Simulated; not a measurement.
# CoAg3N, B3LYP5: a self-consistent calculation at fixed positions

Program: an electronic-structure code (development build), plane waves with its own PAW datasets. The cell is a known structure type with other elements put in, at an estimated volume. It was generated, and needn't be a real material.

## Input

Lengths are in Å, energies in eV and positions fractional. Keys for the starting density, mixing and convergence are left out.

```yaml
crystal:
  lattice:
    - [4.30921841, 0.0, 0.0]
    - [0.0, 4.30921841, 0.0]
    - [0.0, 0.0, 4.30921841]
  atoms:
    - { symbol: Co, position: [0.0, 0.0, 0.0], spin: 3.0 }
    - { symbol: Ag, position: [0.0, 0.5, 0.5] }
    - { symbol: Ag, position: [0.5, 0.0, 0.5] }
    - { symbol: Ag, position: [0.5, 0.5, 0.0] }
    - { symbol: "N", position: [0.5, 0.5, 0.5] }
kpoints:
  mp_grid: { grid: [4, 4, 4], shift: [0, 0, 0] }
magnetization:
  spin_polarized: true
scf:
  occupations: { method: fermi_dirac, width: 0.0475 }
  lower_state_search: full
hamiltonian:
  pseudopotentials: { kind: paw }
  xc: b3lyp5
basis:
  ecutwfc: 420
```

## Result

- Free energy: -28305.5559 eV per cell, -5661.1112 eV per atom (its zero depends on the PAW datasets)
- Energy extrapolated to zero smearing: -28305.5553 eV per cell
- Valence electrons: 79
- k-points at the start of the run: 10
- Spin: collinear
- Total spin moment of the cell: about 2.3 μB

Electrons near each atom are the smooth valence density's integral over a sphere (radii in Å: Co 1.39, Ag 1.40, N 1.02). The spheres may overlap, only waves up to 11 Å⁻¹ are summed, and the values aren't ionic charges. The spin moments are the program's own, from other spheres that don't overlap.

| Atom | Electrons | Spin moment, μB |
|---|---|---|
| Co 1 | 15.99 | 2.05 |
| Ag 2 | 18.21 | 0.04 |
| Ag 3 | 18.21 | 0.04 |
| Ag 4 | 18.21 | 0.04 |
| N 5 | 4.83 | 0.09 |

Long-wave Fourier components of the smooth valence density, as its integral over the cell times exp(-iG·r), in electrons:

| h k l | d, Å | Re | Im |
|---|---|---|---|
| 0 0 1 | 4.309 | -5.05 | 0.00 |
| 0 1 0 | 4.309 | -5.06 | 0.00 |
| 1 0 0 | 4.309 | -5.05 | 0.00 |
| 0 1 1 | 3.047 | 3.31 | 0.00 |
| 0 1 -1 | 3.047 | 3.31 | 0.00 |
| 1 0 1 | 3.047 | 3.31 | 0.00 |
| 1 0 -1 | 3.047 | 3.31 | 0.00 |
| 1 1 0 | 3.047 | 3.31 | 0.00 |
| 1 -1 0 | 3.047 | 3.31 | 0.00 |
| 1 1 1 | 2.488 | 41.0 | 0.00 |
| 1 1 -1 | 2.488 | 41.0 | 0.00 |
| 1 -1 1 | 2.488 | 41.0 | 0.00 |
| 1 -1 -1 | 2.488 | 41.0 | 0.00 |
| 0 0 2 | 2.155 | 40.2 | 0.00 |

This state isn't known to be the ground state. A hybrid can settle in a wrong state on a partly filled d or f shell, so these values are doubtful.
